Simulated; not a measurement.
# Eu2NdMg2, r2SCAN: a self-consistent calculation at fixed positions

Program: an electronic-structure code (development build), plane waves with its own PAW datasets. The cell is a known structure type with other elements put in, at an estimated volume. It was generated, and needn't be a real material.

## Input

Lengths are in Å, energies in eV and positions fractional. Keys for the starting density, mixing and convergence are left out.

```yaml
crystal:
  lattice:
    - [0.0, 4.742039, 0.0]
    - [4.742039, 0.0, 0.0]
    - [2.37102, 2.37102, -5.579766]
  atoms:
    - { symbol: Eu, position: [0.75, 0.25, 0.5] }
    - { symbol: Eu, position: [0.25, 0.75, 0.5] }
    - { symbol: Nd, position: [0.0, 0.0, 0.0] }
    - { symbol: Mg, position: [0.375, 0.375, 0.25] }
    - { symbol: Mg, position: [0.625, 0.625, 0.75] }
kpoints:
  mp_grid: { grid: [4, 4, 3], shift: [0.0, 0.0, 0.5] }
magnetization:
  spin_polarized: false
scf:
  occupations: { method: gaussian, width: 0.0585 }
  lower_state_search: standard
hamiltonian:
  pseudopotentials: { kind: paw }
  xc: r2scan
basis:
  ecutwfc: 500
```

## Result

- Free energy: -28736.7034 eV per cell, -5747.3407 eV per atom (its zero depends on the PAW datasets)
- Energy extrapolated to zero smearing: -28736.6771 eV per cell
- Valence electrons: 68
- k-points at the start of the run: 26 (the crystal's symmetry wasn't imposed)
- Spin: not polarised

Electrons near each atom are the smooth valence density's integral over a sphere (radii in Å: Eu 1.40, Nd 1.40, Mg 1.40). The spheres may overlap, only waves up to 11 Å⁻¹ are summed, and the values aren't ionic charges.

| Atom | Electrons |
|---|---|
| Eu 1 | 15.05 |
| Eu 2 | 15.05 |
| Nd 3 | 11.48 |
| Mg 4 | 9.29 |
| Mg 5 | 9.29 |

Long-wave Fourier components of the smooth valence density, as its integral over the cell times exp(-iG·r), in electrons:

| h k l | d, Å | Re | Im |
|---|---|---|---|
| 0 0 1 | 5.580 | -17.2 | 0.00 |
| 0 1 1 | 4.364 | -2.26 | 0.00 |
| 1 0 1 | 4.364 | -2.29 | 0.00 |
| 0 1 0 | 4.364 | -2.26 | 0.00 |
| 1 0 0 | 4.364 | -2.28 | 0.00 |
| 1 -1 0 | 3.353 | 1.31 | 0.00 |
| 1 1 1 | 3.353 | 1.30 | 0.00 |
| 0 1 2 | 2.927 | 16.2 | 0.00 |
| 1 0 2 | 2.927 | 16.2 | 0.00 |
| 0 1 -1 | 2.927 | 16.2 | 0.00 |
| 1 0 -1 | 2.927 | 16.2 | 0.00 |
| 1 1 2 | 2.874 | 24.4 | 0.00 |
| 1 -1 1 | 2.874 | 24.4 | 0.00 |
| 1 -1 -1 | 2.874 | 24.4 | 0.00 |

This state isn't known to be the ground state.
